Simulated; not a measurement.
# FeAs, LDA +U with spin-orbit coupling: a self-consistent calculation at fixed positions

Program: an electronic-structure code (development build), plane waves with its own PAW datasets. The cell is a known structure type with other elements put in, at an estimated volume. It was generated, and needn't be a real material.

## Input

Lengths are in Å, energies in eV and positions fractional. Keys for the starting density, mixing and convergence are left out.

```yaml
crystal:
  lattice:
    - [0.0, 2.58772263, 2.58772263]
    - [2.58772263, 0.0, 2.58772263]
    - [2.58772263, 2.58772263, 0.0]
  atoms:
    - { symbol: Fe, position: [0.0, 0.0, 0.0] }
    - { symbol: As, position: [0.5, 0.5, 0.5] }
kpoints:
  mp_grid: { grid: [6, 6, 6], shift: [0.0, 0.0, 0.0] }
magnetization:
  noncollinear: true
  spin_orbit: true
scf:
  occupations: { method: gaussian, width: 0.0384 }
hamiltonian:
  pseudopotentials: { kind: paw_fr }
  xc: lda
  hubbard:
    projectors: all-electron-ortho-atomic
    sites: [{ species: Fe, l: d, u_eff: 6.9 }]
basis:
  ecutwfc: 420
```

## Result

- Free energy: -9188.0394 eV per cell, -4594.0197 eV per atom (its zero depends on the PAW datasets)
- Energy extrapolated to zero smearing: -9188.0391 eV per cell
- Valence electrons: 31
- k-points at the start of the run: 112 (the crystal's symmetry wasn't imposed)
- Spin: spinor wavefunctions, with every site's spin moment under 0.01 μB

Electrons near each atom are the smooth valence density's integral over a sphere (radii in Å: Fe 1.40, As 1.40). The spheres may overlap, only waves up to 11 Å⁻¹ are summed, and the values aren't ionic charges.

| Atom | Electrons |
|---|---|
| Fe 1 | 15.47 |
| As 2 | 14.08 |

Eigenvalues of the Hubbard occupation matrices (spin and orbital together):

- Fe 1 3d: 0.03 0.03 0.49 0.49 0.89 0.89 0.98 0.98 0.98 0.98

Long-wave Fourier components of the smooth valence density, as its integral over the cell times exp(-iG·r), in electrons:

| h k l | d, Å | Re | Im |
|---|---|---|---|
| 0 0 1 | 2.988 | 1.39 | 0.00 |
| 0 1 0 | 2.988 | 1.39 | 0.00 |
| 1 0 0 | 2.988 | 1.39 | 0.00 |
| 1 1 1 | 2.988 | 1.39 | 0.00 |
| 0 1 1 | 2.588 | 19.4 | 0.00 |
| 1 0 1 | 2.588 | 19.4 | 0.00 |
| 1 1 0 | 2.588 | 19.4 | 0.00 |
| 0 1 -1 | 1.830 | 14.2 | 0.00 |
| 1 0 -1 | 1.830 | 14.2 | 0.00 |
| 1 1 2 | 1.830 | 14.2 | 0.00 |
| 1 2 1 | 1.830 | 14.2 | 0.00 |
| 1 -1 0 | 1.830 | 14.2 | 0.00 |
| 2 1 1 | 1.830 | 14.2 | 0.00 |
| 0 1 2 | 1.560 | 0.98 | 0.00 |

A later search on this cell and these settings reached a state 1094 meV per atom lower, so the state above isn't the ground state.
